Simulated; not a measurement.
# F6NaYHf2, PBE: a self-consistent calculation at fixed positions

Program: an electronic-structure code (development build), plane waves with its own PAW datasets. The cell is a known structure type with other elements put in, at an estimated volume. It was generated, and needn't be a real material.

## Input

Lengths are in Å, energies in eV and positions fractional. Keys for the starting density, mixing and convergence are left out.

```yaml
crystal:
  lattice:
    - [0.0, 4.039906, 4.039906]
    - [4.039906, 0.0, 4.039906]
    - [4.039906, 4.039906, 0.0]
  atoms:
    - { symbol: F, position: [0.756, 0.244, 0.244] }
    - { symbol: F, position: [0.244, 0.756, 0.244] }
    - { symbol: F, position: [0.244, 0.756, 0.756] }
    - { symbol: F, position: [0.756, 0.244, 0.756] }
    - { symbol: F, position: [0.244, 0.244, 0.756] }
    - { symbol: F, position: [0.756, 0.756, 0.244] }
    - { symbol: Na, position: [0.5, 0.5, 0.5] }
    - { symbol: "Y", position: [0.0, 0.0, 0.0] }
    - { symbol: Hf, position: [0.25, 0.25, 0.25] }
    - { symbol: Hf, position: [0.75, 0.75, 0.75] }
kpoints:
  mp_grid: { grid: [4, 4, 4], shift: [0.0, 0.0, 0.0] }
magnetization:
  spin_polarized: false
scf:
  occupations: { method: gaussian, width: 0.1282 }
  lower_state_search: "off"
hamiltonian:
  pseudopotentials: { kind: paw }
  xc: pbe
basis:
  ecutwfc: 420
```

## Result

- Free energy: -41626.3942 eV per cell, -4162.6394 eV per atom (its zero depends on the PAW datasets)
- Energy extrapolated to zero smearing: -41626.3419 eV per cell
- Valence electrons: 114
- k-points at the start of the run: 8
- Spin: not polarised

Electrons near each atom are the smooth valence density's integral over a sphere (radii in Å: F 0.96, Na 1.40, Y 1.40, Hf 1.40). The spheres may overlap, only waves up to 11 Å⁻¹ are summed, and the values aren't ionic charges.

| Atom | Electrons |
|---|---|
| F 1 | 6.78 |
| F 2 | 6.78 |
| F 3 | 6.78 |
| F 4 | 6.78 |
| F 5 | 6.78 |
| F 6 | 6.78 |
| Na 7 | 9.14 |
| Y 8 | 10.23 |
| Hf 9 | 23.66 |
| Hf 10 | 23.66 |

Long-wave Fourier components of the smooth valence density, as its integral over the cell times exp(-iG·r), in electrons:

| h k l | d, Å | Re | Im |
|---|---|---|---|
| 0 0 1 | 4.665 | 1.43 | 0.00 |
| 0 1 0 | 4.665 | 1.43 | 0.00 |
| 1 0 0 | 4.665 | 1.43 | 0.00 |
| 1 1 1 | 4.665 | 1.43 | 0.00 |
| 0 1 1 | 4.040 | -13.8 | 0.00 |
| 1 0 1 | 4.040 | -13.8 | 0.00 |
| 1 1 0 | 4.040 | -13.8 | 0.00 |
| 0 1 -1 | 2.857 | 34.6 | 0.00 |
| 1 0 -1 | 2.857 | 34.6 | 0.00 |
| 1 1 2 | 2.857 | 34.6 | 0.00 |
| 1 2 1 | 2.857 | 34.6 | 0.00 |
| 1 -1 0 | 2.857 | 34.6 | 0.00 |
| 2 1 1 | 2.857 | 34.6 | 0.00 |
| 0 1 2 | 2.436 | -2.31 | 0.00 |

This state isn't known to be the ground state.
